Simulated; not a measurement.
# I2Al2O8H2, PBE: a self-consistent calculation at fixed positions

Program: an electronic-structure code (development build), plane waves with its own PAW datasets. The cell is a known structure type with other elements put in, then strained and with its atoms displaced. It was generated, and needn't be a real material.

## Input

Lengths are in Å, energies in eV and positions fractional. Keys for the starting density, mixing and convergence are left out.

```yaml
crystal:
  lattice:
    - [4.664111, 0.04804, 0.064705]
    - [2.27433, -5.853862, 0.261857]
    - [-0.085496, 0.258571, -6.24792]
  atoms:
    - { symbol: I, position: [0.752406, 0.394146, 0.64362] }
    - { symbol: I, position: [0.131082, 0.62079, 0.141872] }
    - { symbol: Al, position: [0.482266, 0.022275, 0.924624] }
    - { symbol: Al, position: [0.471863, 0.993225, 0.408616] }
    - { symbol: O, position: [0.72655, 0.113647, 0.653068] }
    - { symbol: O, position: [0.824042, 0.880309, 0.152695] }
    - { symbol: O, position: [0.017545, 0.319199, 0.427335] }
    - { symbol: O, position: [0.370278, 0.672094, 0.943224] }
    - { symbol: O, position: [0.580983, 0.323785, 0.433232] }
    - { symbol: O, position: [0.915447, 0.67381, 0.945264] }
    - { symbol: O, position: [0.20705, 0.178781, 0.144922] }
    - { symbol: O, position: [0.360418, 0.830444, 0.658747] }
    - { symbol: H, position: [0.042712, 0.32954, 0.151324] }
    - { symbol: H, position: [0.379517, 0.671633, 0.6437] }
kpoints:
  mp_grid: { grid: [4, 3, 3], shift: [0.5, 0.5, 0.5] }
magnetization:
  spin_polarized: false
scf:
  occupations: { method: cold, width: 0.2323 }
  lower_state_search: "off"
hamiltonian:
  pseudopotentials: { kind: paw }
  xc: pbe
basis:
  ecutwfc: 420
```

## Result

- Free energy: -20646.0418 eV per cell, -1474.7173 eV per atom (its zero depends on the PAW datasets)
- Energy extrapolated to zero smearing: -20646.0268 eV per cell
- Valence electrons: 90
- k-points at the start of the run: 18
- Spin: not polarised

Electrons near each atom are the smooth valence density's integral over a sphere (radii in Å: I 1.40, Al 1.40, O 0.95, H 0.66). The spheres may overlap, only waves up to 11 Å⁻¹ are summed, and the values aren't ionic charges.

| Atom | Electrons |
|---|---|
| I 1 | 16.91 |
| I 2 | 17.41 |
| Al 3 | 2.14 |
| Al 4 | 1.89 |
| O 5 | 5.79 |
| O 6 | 5.92 |
| O 7 | 5.82 |
| O 8 | 5.77 |
| O 9 | 6.03 |
| O 10 | 6.21 |
| O 11 | 5.86 |
| O 12 | 5.81 |
| H 13 | 1.04 |
| H 14 | 1.09 |

Long-wave Fourier components of the smooth valence density, as its integral over the cell times exp(-iG·r), in electrons:

| h k l | d, Å | Re | Im |
|---|---|---|---|
| 0 0 1 | 6.231 | 0.92 | -0.74 |
| 0 1 0 | 5.862 | -15.5 | 0.72 |
| 0 1 -1 | 4.453 | -2.98 | 25.7 |
| 1 0 0 | 4.365 | 7.89 | 3.87 |
| 1 1 0 | 4.300 | 7.35 | 2.61 |
| 0 1 1 | 4.107 | 2.50 | 24.8 |
| 1 1 -1 | 3.636 | -27.7 | 2.40 |
| 1 0 1 | 3.580 | -5.13 | -28.4 |
| 1 0 -1 | 3.570 | 24.9 | -3.05 |
| 1 1 1 | 3.450 | 4.72 | 28.6 |
| 0 0 2 | 3.116 | 2.19 | -24.3 |
| 1 -1 0 | 3.028 | -19.2 | -2.14 |
| 1 2 0 | 2.963 | -19.5 | 0.34 |
| 0 2 0 | 2.931 | -11.6 | -0.37 |

This state isn't known to be the ground state.
